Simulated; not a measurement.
# AgCo5MgP4, r2SCAN: a self-consistent calculation at fixed positions

Program: an electronic-structure code (development build), plane waves with its own PAW datasets. The cell is a crystal's, with a point defect. It was generated, and needn't be a real material.

## Input

Lengths are in Å, energies in eV and positions fractional. Keys for the starting density, mixing and convergence are left out.

```yaml
crystal:
  lattice:
    - [3.184531, 5.744264, -0.033274]
    - [-3.406225, 5.872259, -0.088265]
    - [0.028123, -0.035887, 3.457702]
  atoms:
    - { symbol: Ag, position: [0.518617, 0.945247, 0.004648] }
    - { symbol: Co, position: [0.909699, 0.54123, 0.982242] }
    - { symbol: Co, position: [0.541953, 0.526754, 0.07329] }
    - { symbol: Co, position: [0.204749, 0.607035, 0.553362] }
    - { symbol: Co, position: [0.601841, 0.204198, 0.501682] }
    - { symbol: Co, position: [0.195249, 0.208834, 0.511416] }
    - { symbol: Mg, position: [0.010182, 0.009412, 0.015062] }
    - { symbol: P, position: [0.826201, 0.364541, 0.448094] }
    - { symbol: P, position: [0.369912, 0.847033, 0.523559] }
    - { symbol: P, position: [0.830996, 0.795917, 0.509846] }
    - { symbol: P, position: [0.315127, 0.359806, 0.041287] }
kpoints:
  mp_grid: { grid: [3, 3, 5], shift: [0.0, 0.5, 0.0] }
magnetization:
  spin_polarized: false
scf:
  occupations: { method: fermi_dirac }
  lower_state_search: "off"
hamiltonian:
  pseudopotentials: { kind: paw }
  xc: r2scan
total_charge: -1
basis:
  ecutwfc: 500
```

## Result

- Free energy: -38209.6883 eV per cell, -3473.6080 eV per atom (its zero depends on the PAW datasets)
- Energy extrapolated to zero smearing: -38209.5846 eV per cell
- Valence electrons: 135
- k-points at the start of the run: 23
- Spin: not polarised

Electrons near each atom are the smooth valence density's integral over a sphere (radii in Å: Ag 1.40, Co 1.39, Mg 1.40, P 1.39). The spheres may overlap, only waves up to 11 Å⁻¹ are summed, and the values aren't ionic charges.

| Atom | Electrons |
|---|---|
| Ag 1 | 18.98 |
| Co 2 | 17.42 |
| Co 3 | 17.31 |
| Co 4 | 17.43 |
| Co 5 | 17.23 |
| Co 6 | 17.68 |
| Mg 7 | 9.09 |
| P 8 | 5.52 |
| P 9 | 5.47 |
| P 10 | 5.25 |
| P 11 | 5.46 |

Long-wave Fourier components of the smooth valence density, as its integral over the cell times exp(-iG·r), in electrons:

| h k l | d, Å | Re | Im |
|---|---|---|---|
| 0 1 0 | 5.825 | -11.2 | -7.59 |
| 1 1 0 | 5.804 | -12.0 | 2.92 |
| 1 0 0 | 5.637 | -13.0 | -6.00 |
| 0 0 1 | 3.457 | 2.35 | -0.95 |
| 1 2 0 | 3.393 | -10.2 | -0.85 |
| 1 -1 0 | 3.293 | -8.75 | -4.43 |
| 2 1 0 | 3.282 | -6.48 | -1.99 |
| 0 1 -1 | 3.005 | -1.47 | 21.6 |
| 1 1 -1 | 2.997 | -0.54 | -18.5 |
| 1 0 1 | 2.952 | 1.28 | 30.6 |
| 1 1 1 | 2.944 | -11.4 | -30.3 |
| 1 0 -1 | 2.942 | -9.99 | 15.6 |
| 0 1 1 | 2.942 | -5.57 | 23.6 |
| 0 2 0 | 2.913 | 18.0 | -22.8 |

This state isn't known to be the ground state.
